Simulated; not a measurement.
# Ge2Lu2Au2, PBE: a self-consistent calculation at fixed positions

Program: an electronic-structure code (development build), plane waves with its own PAW datasets. The cell is strained, with displaced atoms. It was generated, and needn't be a real material.

## Input

Lengths are in Å, energies in eV and positions fractional. Keys for the starting density, mixing and convergence are left out.

```yaml
crystal:
  lattice:
    - [4.204909, -0.051582, 0.111772]
    - [-2.147126, 3.814266, -0.027601]
    - [0.181638, 0.053076, 6.890769]
  atoms:
    - { symbol: Ge, position: [0.297388, 0.668728, 0.292872] }
    - { symbol: Ge, position: [0.670767, 0.325252, 0.791848] }
    - { symbol: Lu, position: [0.966086, 0.98119, 0.990608] }
    - { symbol: Lu, position: [0.932409, 0.953443, 0.513779] }
    - { symbol: Au, position: [0.340999, 0.678045, 0.715277] }
    - { symbol: Au, position: [0.661193, 0.347105, 0.208905] }
kpoints:
  mp_grid: { grid: [5, 5, 3], shift: [0.5, 0.5, 0.0] }
magnetization:
  spin_polarized: false
scf:
  occupations: { method: cold, width: 0.0491 }
  lower_state_search: "off"
hamiltonian:
  pseudopotentials: { kind: paw }
  xc: pbe
basis:
  ecutwfc: 420
```

## Result

- Free energy: -64356.6257 eV per cell, -10726.1043 eV per atom (its zero depends on the PAW datasets)
- Energy extrapolated to zero smearing: -64356.6253 eV per cell
- Valence electrons: 116
- k-points at the start of the run: 38
- Spin: not polarised

Electrons near each atom are the smooth valence density's integral over a sphere (radii in Å: Ge 1.40, Lu 1.40, Au 1.40). The spheres may overlap, only waves up to 11 Å⁻¹ are summed, and the values aren't ionic charges.

| Atom | Electrons |
|---|---|
| Ge 1 | 13.30 |
| Ge 2 | 13.38 |
| Lu 3 | 23.02 |
| Lu 4 | 23.10 |
| Au 5 | 18.27 |
| Au 6 | 18.14 |

Long-wave Fourier components of the smooth valence density, as the integral over the cell of the density times exp(-iG·r), in electrons:

| h k l | d, Å | Re | Im |
|---|---|---|---|
| 0 0 1 | 6.883 | 0.63 | 3.48 |
| 0 1 0 | 3.787 | 13.4 | 8.81 |
| 1 -1 0 | 3.712 | 12.0 | 2.33 |
| 1 0 0 | 3.635 | 13.1 | 11.2 |
| 0 0 2 | 3.441 | -4.49 | -2.34 |
| 0 1 1 | 3.341 | -4.31 | -8.53 |
| 1 -1 1 | 3.322 | -6.28 | -7.96 |
| 0 1 -1 | 3.296 | 4.46 | -17.5 |
| 1 0 1 | 3.288 | 2.33 | 6.82 |
| 1 -1 -1 | 3.215 | 7.28 | -12.2 |
| 1 0 -1 | 3.145 | -0.97 | 5.74 |
| 1 -1 2 | 2.574 | 47.8 | 2.20 |
| 1 0 2 | 2.569 | 46.1 | 11.1 |
| 0 1 2 | 2.568 | 46.3 | 5.07 |

This state isn't known to be the ground state.
